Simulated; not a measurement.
# Li2Mn2O4, PBE +U: a self-consistent calculation at fixed positions

Program: an electronic-structure code (development build), plane waves with its own PAW datasets. The cell matches entry 1514028 of the Crystallography Open Database, at 1.029 times its volume per atom.

## Input

Lengths are in Å, energies in eV and positions fractional. Keys for the starting density, mixing and convergence are left out.

```yaml
crystal:
  lattice:
    - [4.61896839, 0.0, 0.0]
    - [0.0, 2.832332, 0.0]
    - [0.0, 0.0, 5.80336326]
  symmetry: { detect: false, time_reversal: true }
  atoms:
    - { symbol: Li, position: [0.25, 0.25, 0.083] }
    - { symbol: Li, position: [0.75, 0.75, 0.917] }
    - { symbol: Mn, position: [0.25, 0.25, 0.631], spin: 4.5 }
    - { symbol: Mn, position: [0.75, 0.75, 0.369], spin: 4.5 }
    - { symbol: O, position: [0.75, 0.25, 0.141] }
    - { symbol: O, position: [0.25, 0.75, 0.859] }
    - { symbol: O, position: [0.75, 0.25, 0.612] }
    - { symbol: O, position: [0.25, 0.75, 0.388] }
kpoints:
  mp_grid: { grid: [4, 6, 3], shift: [0.0, 0.0, 0.5] }
magnetization:
  spin_polarized: true
scf:
  occupations: { method: gaussian, width: 0.1352 }
  lower_state_search: standard
hamiltonian:
  pseudopotentials: { kind: paw }
  xc: pbe
  hubbard: { projectors: atomic, sites: [{ species: Mn, l: d, u_eff: 6.51 }] }
basis:
  ecutwfc: 420
```

## Result

- Free energy: -10475.0188 eV per cell, -1309.3774 eV per atom (its zero depends on the PAW datasets)
- Energy extrapolated to zero smearing: -10475.0188 eV per cell
- Valence electrons: 60
- k-points at the start of the run: 38
- Spin: collinear
- Total spin moment of the cell: about 0.0 μB

Electrons near each atom are the smooth valence density's integral over a sphere (radii in Å: Li 1.40, Mn 1.40, O 0.95). The spheres may overlap, only waves up to 11 Å⁻¹ are summed, and the values aren't ionic charges. The spin moments are the program's own, from other spheres that don't overlap.

| Atom | Electrons | Spin moment, μB |
|---|---|---|
| Li 1 | 3.44 | 0.00 |
| Li 2 | 3.44 | 0.00 |
| Mn 3 | 14.85 | -3.53 |
| Mn 4 | 14.85 | 3.53 |
| O 5 | 5.74 | -0.10 |
| O 6 | 5.74 | 0.10 |
| O 7 | 5.69 | -0.19 |
| O 8 | 5.69 | 0.19 |

Long-wave Fourier components of the smooth valence density, as its integral over the cell times exp(-iG·r), in electrons:

| h k l | d, Å | Re | Im |
|---|---|---|---|
| 0 0 1 | 5.803 | -15.0 | 0.00 |
| 1 0 1 | 3.614 | 15.7 | 0.00 |
| 1 0 -1 | 3.614 | -15.7 | 0.00 |
| 0 0 2 | 2.902 | 0.05 | 0.00 |
| 0 1 1 | 2.545 | 10.8 | 0.00 |
| 0 1 -1 | 2.545 | -10.8 | 0.00 |
| 1 0 2 | 2.457 | -5.61 | 0.00 |
| 1 0 -2 | 2.457 | 5.61 | 0.00 |
| 1 1 0 | 2.414 | -5.84 | 0.00 |
| 1 -1 0 | 2.414 | 5.84 | 0.00 |
| 2 0 0 | 2.309 | -34.7 | 0.00 |
| 1 1 1 | 2.229 | 7.66 | 0.00 |
| 1 1 -1 | 2.229 | 7.66 | 0.00 |
| 1 -1 1 | 2.229 | -7.66 | 0.00 |

This state isn't known to be the ground state.
